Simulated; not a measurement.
# K2O4Cr2, PBE +U: a self-consistent calculation at fixed positions

Program: an electronic-structure code (development build), plane waves with its own PAW datasets. The cell matches entry 1534559 of the Crystallography Open Database, at 0.970 times its volume per atom.

## Input

Lengths are in Å, energies in eV and positions fractional. Keys for the starting density, mixing and convergence are left out.

```yaml
crystal:
  lattice:
    - [3.01324239, 1.73970345, 11.80668313]
    - [-1.50662119, 0.86985172, 5.90334156]
    - [0.0, -1.73970345, 5.90334156]
  atoms:
    - { symbol: K, position: [0.0, 0.0, 0.0] }
    - { symbol: K, position: [0.5, 0.0, 0.0] }
    - { symbol: O, position: [0.11205, 0.2241, 0.2241] }
    - { symbol: O, position: [0.61205, 0.2241, 0.2241] }
    - { symbol: O, position: [0.38795, 0.7759, 0.7759] }
    - { symbol: O, position: [0.88795, 0.7759, 0.7759] }
    - { symbol: Cr, position: [0.25, 0.5, 0.5] }
    - { symbol: Cr, position: [0.75, 0.5, 0.5] }
kpoints:
  mp_grid: { grid: [4, 7, 7], shift: [0.0, 0.5, 0.5] }
magnetization:
  spin_polarized: true
scf:
  occupations: { method: cold, width: 0.1291 }
hamiltonian:
  pseudopotentials: { kind: paw }
  xc: pbe
  hubbard:
    projectors: all-electron-ortho-atomic
    sites: [{ species: Cr, l: d, u_eff: 5.72 }]
basis:
  ecutwfc: 420
```

## Result

- Free energy: -12098.6615 eV per cell, -1512.3327 eV per atom (its zero depends on the PAW datasets)
- Energy extrapolated to zero smearing: -12098.6615 eV per cell
- Valence electrons: 70
- k-points at the start of the run: 60
- Spin: collinear
- Total spin moment of the cell: about 6.0 μB

Electrons near each atom are the smooth valence density's integral over a sphere (radii in Å: K 1.40, O 0.95, Cr 1.40). The spheres may overlap, only waves up to 11 Å⁻¹ are summed, and the values aren't ionic charges. The spin moments are the program's own, from other spheres that don't overlap.

| Atom | Electrons | Spin moment, μB |
|---|---|---|
| K 1 | 8.02 | 0.00 |
| K 2 | 8.02 | 0.00 |
| O 3 | 5.77 | -0.06 |
| O 4 | 5.77 | -0.06 |
| O 5 | 5.77 | -0.06 |
| O 6 | 5.77 | -0.06 |
| Cr 7 | 13.93 | 2.54 |
| Cr 8 | 13.93 | 2.54 |

Long-wave Fourier components of the smooth valence density, as its integral over the cell times exp(-iG·r), in electrons:

| h k l | d, Å | Re | Im |
|---|---|---|---|
| 2 1 1 | 5.903 | -20.3 | 0.00 |
| 4 2 2 | 2.952 | 17.9 | 0.00 |
| 0 1 0 | 2.582 | -5.37 | 0.00 |
| 0 0 1 | 2.582 | -5.37 | 0.00 |
| 2 0 0 | 2.582 | -5.37 | 0.00 |
| 2 0 1 | 2.503 | 9.63 | 0.00 |
| 2 1 0 | 2.503 | 9.63 | 0.00 |
| 0 1 1 | 2.503 | 9.63 | 0.00 |
| 2 2 1 | 2.248 | 33.4 | 0.00 |
| 2 1 2 | 2.248 | 33.4 | 0.00 |
| 4 1 1 | 2.248 | 33.4 | 0.00 |
| 4 2 1 | 2.101 | 1.87 | 0.00 |
| 4 1 2 | 2.101 | 1.87 | 0.00 |
| 2 2 2 | 2.101 | 1.87 | 0.00 |

This state isn't known to be the ground state.
